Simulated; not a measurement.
# SeAs2O6, PBE: a self-consistent calculation at fixed positions

Program: an electronic-structure code (development build), plane waves with its own PAW datasets. The cell is a crystal's, with a point defect. It was generated, and needn't be a real material.

## Input

Lengths are in Å, energies in eV and positions fractional. Keys for the starting density, mixing and convergence are left out.

```yaml
crystal:
  lattice:
    - [4.626451, -0.088894, 0.040843]
    - [-2.39021, 4.130476, -0.000573]
    - [0.04198, 0.023557, 4.708742]
  atoms:
    - { symbol: Se, position: [0.001066, 0.001596, 0.991461] }
    - { symbol: As, position: [0.32797, 0.672679, 0.505685] }
    - { symbol: As, position: [0.681499, 0.336597, 0.502238] }
    - { symbol: O, position: [0.392337, 0.991003, 0.296602] }
    - { symbol: O, position: [0.006106, 0.382939, 0.295005] }
    - { symbol: O, position: [0.594096, 0.619077, 0.305308] }
    - { symbol: O, position: [0.01871, 0.642088, 0.695996] }
    - { symbol: O, position: [0.635964, 0.007906, 0.707727] }
    - { symbol: O, position: [0.354846, 0.373701, 0.681276] }
kpoints:
  mp_grid: { grid: [5, 5, 4], shift: [0.5, 0.5, 0.0] }
magnetization:
  spin_polarized: false
scf:
  occupations: { method: fermi_dirac }
  lower_state_search: "off"
hamiltonian:
  pseudopotentials: { kind: paw }
  xc: pbe
basis:
  ecutwfc: 420
```

## Result

- Free energy: -18572.7096 eV per cell, -2063.6344 eV per atom (its zero depends on the PAW datasets)
- Energy extrapolated to zero smearing: -18572.6524 eV per cell
- Valence electrons: 82
- k-points at the start of the run: 51
- Spin: not polarised

Electrons near each atom are the smooth valence density's integral over a sphere (radii in Å: Se 1.40, As 1.40, O 0.95). The spheres may overlap, only waves up to 11 Å⁻¹ are summed, and the values aren't ionic charges.

| Atom | Electrons |
|---|---|
| Se 1 | 14.73 |
| As 2 | 18.70 |
| As 3 | 17.27 |
| O 4 | 5.94 |
| O 5 | 5.99 |
| O 6 | 5.95 |
| O 7 | 6.05 |
| O 8 | 5.91 |
| O 9 | 5.94 |

Long-wave Fourier components of the smooth valence density, as its integral over the cell times exp(-iG·r), in electrons:

| h k l | d, Å | Re | Im |
|---|---|---|---|
| 0 0 1 | 4.708 | -21.3 | 0.99 |
| 1 -1 0 | 4.091 | -5.27 | 2.19 |
| 0 1 0 | 4.084 | -2.91 | 0.63 |
| 1 0 0 | 3.959 | -2.20 | -1.13 |
| 1 -1 1 | 3.105 | 23.1 | 0.37 |
| 0 1 1 | 3.101 | 22.5 | 0.73 |
| 1 -1 -1 | 3.072 | 22.1 | -1.12 |
| 0 1 -1 | 3.069 | 22.7 | -1.57 |
| 1 0 1 | 3.061 | 21.2 | 2.23 |
| 1 0 -1 | 3.000 | 20.7 | -1.32 |
| 1 -2 0 | 2.386 | 14.4 | 0.52 |
| 0 0 2 | 2.354 | 8.46 | -0.43 |
| 2 -1 0 | 2.312 | 15.1 | -1.83 |
| 1 1 0 | 2.308 | 15.7 | 0.14 |

This state isn't known to be the ground state.
